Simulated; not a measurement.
# Cd2Br6Cs2, LDA: a self-consistent calculation at fixed positions

Program: an electronic-structure code (development build), plane waves with its own PAW datasets. The cell is a known structure type with other elements put in, at an estimated volume. It was generated, and needn't be a real material.

## Input

Lengths are in Å, energies in eV and positions fractional. Keys for the starting density, mixing and convergence are left out.

```yaml
crystal:
  lattice:
    - [3.910257, 6.772763, 0.0]
    - [-3.910257, 6.772763, 0.0]
    - [0.0, 0.0, 6.692299]
  atoms:
    - { symbol: Cd, position: [0.0, 0.0, 0.0] }
    - { symbol: Cd, position: [0.0, 0.0, 0.5] }
    - { symbol: Br, position: [0.153, 0.153, 0.25] }
    - { symbol: Br, position: [0.847, 0.306, 0.75] }
    - { symbol: Br, position: [0.694, 0.153, 0.25] }
    - { symbol: Br, position: [0.847, 0.847, 0.75] }
    - { symbol: Br, position: [0.153, 0.694, 0.25] }
    - { symbol: Br, position: [0.306, 0.847, 0.75] }
    - { symbol: Cs, position: [0.3333, 0.3334, 0.75] }
    - { symbol: Cs, position: [0.6666, 0.6667, 0.25] }
kpoints:
  mp_grid: { grid: [3, 3, 3], shift: [0.0, 0.0, 0.0] }
magnetization:
  spin_polarized: false
scf:
  occupations: { method: fermi_dirac, width: 0.0154 }
  lower_state_search: "off"
hamiltonian:
  pseudopotentials: { kind: paw }
  xc: lda
basis:
  ecutwfc: 420
```

## Result

- Free energy: -43420.6912 eV per cell, -4342.0691 eV per atom (its zero depends on the PAW datasets)
- Energy extrapolated to zero smearing: -43420.6912 eV per cell
- Valence electrons: 100
- k-points at the start of the run: 8
- Spin: not polarised

Electrons near each atom are the smooth valence density's integral over a sphere (radii in Å: Cd 1.40, Br 1.40, Cs 1.40). The spheres may overlap, only waves up to 11 Å⁻¹ are summed, and the values aren't ionic charges.

| Atom | Electrons |
|---|---|
| Cd 1 | 18.80 |
| Cd 2 | 18.80 |
| Br 3 | 6.11 |
| Br 4 | 6.11 |
| Br 5 | 6.11 |
| Br 6 | 6.11 |
| Br 7 | 6.11 |
| Br 8 | 6.11 |
| Cs 9 | 6.65 |
| Cs 10 | 6.65 |

Long-wave Fourier components of the smooth valence density, as its integral over the cell times exp(-iG·r), in electrons:

| h k l | d, Å | Re | Im |
|---|---|---|---|
| 0 1 0 | 6.773 | 38.9 | 0.00 |
| 1 0 0 | 6.773 | 38.9 | 0.00 |
| 1 1 0 | 6.773 | 38.9 | 0.00 |
| 0 1 1 | 4.760 | 2.55 | 0.00 |
| 0 1 -1 | 4.760 | -2.55 | 0.00 |
| 1 0 1 | 4.760 | 2.55 | 0.00 |
| 1 0 -1 | 4.760 | -2.55 | 0.00 |
| 1 1 1 | 4.760 | -2.56 | 0.00 |
| 1 1 -1 | 4.760 | 2.56 | 0.00 |
| 1 -1 0 | 3.910 | 32.1 | 0.01 |
| 1 2 0 | 3.910 | 32.1 | 0.00 |
| 2 1 0 | 3.910 | 32.1 | 0.00 |
| 0 2 0 | 3.386 | 15.0 | 0.00 |
| 2 0 0 | 3.386 | 15.0 | 0.00 |

This state isn't known to be the ground state.
